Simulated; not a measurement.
# CsMg2, LDA: a self-consistent calculation at fixed positions

Program: an electronic-structure code (development build), plane waves with its own PAW datasets. The cell is a known structure type with other elements put in, at an estimated volume. It was generated, and needn't be a real material.

## Input

Lengths are in Å, energies in eV and positions fractional. Keys for the starting density, mixing and convergence are left out.

```yaml
crystal:
  lattice:
    - [0.0, 3.681393, 3.681393]
    - [3.681393, 0.0, 3.681393]
    - [3.681393, 3.681393, 0.0]
  atoms:
    - { symbol: Cs, position: [0.0, 0.0, 0.0] }
    - { symbol: Mg, position: [0.25, 0.25, 0.25] }
    - { symbol: Mg, position: [0.75, 0.75, 0.75] }
kpoints:
  mp_grid: { grid: [4, 4, 4], shift: [0.0, 0.0, 0.0] }
magnetization:
  spin_polarized: false
scf:
  occupations: { method: fermi_dirac }
  lower_state_search: "off"
hamiltonian:
  pseudopotentials: { kind: paw }
  xc: lda
basis:
  ecutwfc: 420
```

## Result

- Free energy: -9305.4192 eV per cell, -3101.8064 eV per atom (its zero depends on the PAW datasets)
- Energy extrapolated to zero smearing: -9305.3811 eV per cell
- Valence electrons: 29
- k-points at the start of the run: 8
- Spin: not polarised

Electrons near each atom are the smooth valence density's integral over a sphere (radii in Å: Cs 1.40, Mg 1.40). The spheres may overlap, only waves up to 11 Å⁻¹ are summed, and the values aren't ionic charges.

| Atom | Electrons |
|---|---|
| Cs 1 | 6.78 |
| Mg 2 | 8.89 |
| Mg 3 | 8.89 |

Long-wave Fourier components of the smooth valence density, as its integral over the cell times exp(-iG·r), in electrons:

| h k l | d, Å | Re | Im |
|---|---|---|---|
| 1 1 1 | 4.251 | 4.90 | 0.00 |
| 0 0 1 | 4.251 | 4.90 | 0.00 |
| 0 1 0 | 4.251 | 4.90 | 0.00 |
| 1 0 0 | 4.251 | 4.90 | 0.00 |
| 0 1 1 | 3.681 | -11.2 | 0.00 |
| 1 0 1 | 3.681 | -11.2 | 0.00 |
| 1 1 0 | 3.681 | -11.2 | 0.00 |
| 1 2 1 | 2.603 | 15.4 | 0.00 |
| 2 1 1 | 2.603 | 15.4 | 0.00 |
| 0 1 -1 | 2.603 | 15.4 | 0.00 |
| 1 0 -1 | 2.603 | 15.4 | 0.00 |
| 1 1 2 | 2.603 | 15.4 | 0.00 |
| 1 -1 0 | 2.603 | 15.4 | 0.00 |
| 1 2 2 | 2.220 | 1.16 | 0.00 |

This state isn't known to be the ground state.
